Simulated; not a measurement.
# F6VHf, r2SCAN: a self-consistent calculation at fixed positions

Program: an electronic-structure code (development build), plane waves with its own PAW datasets. The cell is strained, with displaced atoms. It was generated, and needn't be a real material.

## Input

Lengths are in Å, energies in eV and positions fractional. Keys for the starting density, mixing and convergence are left out.

```yaml
crystal:
  lattice:
    - [-0.073788, 4.296456, 4.188808]
    - [4.112712, 0.128902, 3.986118]
    - [4.012166, 3.99322, 0.229448]
  atoms:
    - { symbol: F, position: [0.254584, 0.246712, 0.76736] }
    - { symbol: F, position: [0.716731, 0.765176, 0.286162] }
    - { symbol: F, position: [0.765184, 0.235308, 0.235498] }
    - { symbol: F, position: [0.258793, 0.732919, 0.764328] }
    - { symbol: F, position: [0.233772, 0.767965, 0.236576] }
    - { symbol: F, position: [0.781899, 0.23376, 0.75514] }
    - { symbol: V, position: [0.497045, 0.483736, 0.499217] }
    - { symbol: Hf, position: [0.980731, 0.020935, 0.014005] }
kpoints:
  mp_grid: { grid: [4, 4, 4], shift: [0.0, 0.5, 0.5] }
magnetization:
  spin_polarized: true
scf:
  occupations: { method: fermi_dirac, width: 0.0101 }
hamiltonian:
  pseudopotentials: { kind: paw }
  xc: r2scan
basis:
  ecutwfc: 500
```

## Result

- Free energy: -23519.4379 eV per cell, -2939.9297 eV per atom (its zero depends on the PAW datasets)
- Energy extrapolated to zero smearing: -23519.4379 eV per cell
- Valence electrons: 81
- k-points at the start of the run: 32
- Spin: collinear
- Total spin moment of the cell: about 3.0 μB

Electrons near each atom are the smooth valence density's integral over a sphere (radii in Å: F 0.96, V 1.40, Hf 1.40). The spheres may overlap, only waves up to 11 Å⁻¹ are summed, and the values aren't ionic charges. The spin moments are the program's own, from other spheres that don't overlap.

| Atom | Electrons | Spin moment, μB |
|---|---|---|
| F 1 | 6.83 | 0.02 |
| F 2 | 6.79 | 0.01 |
| F 3 | 6.90 | 0.01 |
| F 4 | 6.74 | 0.01 |
| F 5 | 6.80 | 0.01 |
| F 6 | 6.83 | 0.00 |
| V 7 | 12.26 | 2.11 |
| Hf 8 | 24.94 | 0.01 |

Long-wave Fourier components of the smooth valence density, as its integral over the cell times exp(-iG·r), in electrons:

| h k l | d, Å | Re | Im |
|---|---|---|---|
| 1 0 0 | 4.896 | 11.4 | 2.01 |
| 1 1 1 | 4.784 | 13.0 | -3.30 |
| 0 1 0 | 4.575 | 12.6 | -3.68 |
| 0 0 1 | 4.428 | 11.7 | -1.68 |
| 0 1 1 | 4.096 | 41.7 | -6.87 |
| 1 0 1 | 4.060 | 42.5 | -0.73 |
| 1 1 0 | 3.956 | 41.8 | -0.07 |
| 2 1 1 | 2.998 | 14.9 | 2.17 |
| 1 -1 0 | 2.948 | 14.2 | 7.36 |
| 1 2 1 | 2.860 | 13.7 | -2.08 |
| 1 0 -1 | 2.831 | 14.2 | 0.91 |
| 1 1 2 | 2.823 | 13.5 | -5.25 |
| 0 1 -1 | 2.692 | 13.6 | 0.04 |
| 2 0 1 | 2.550 | 1.99 | 2.40 |

This state isn't known to be the ground state.
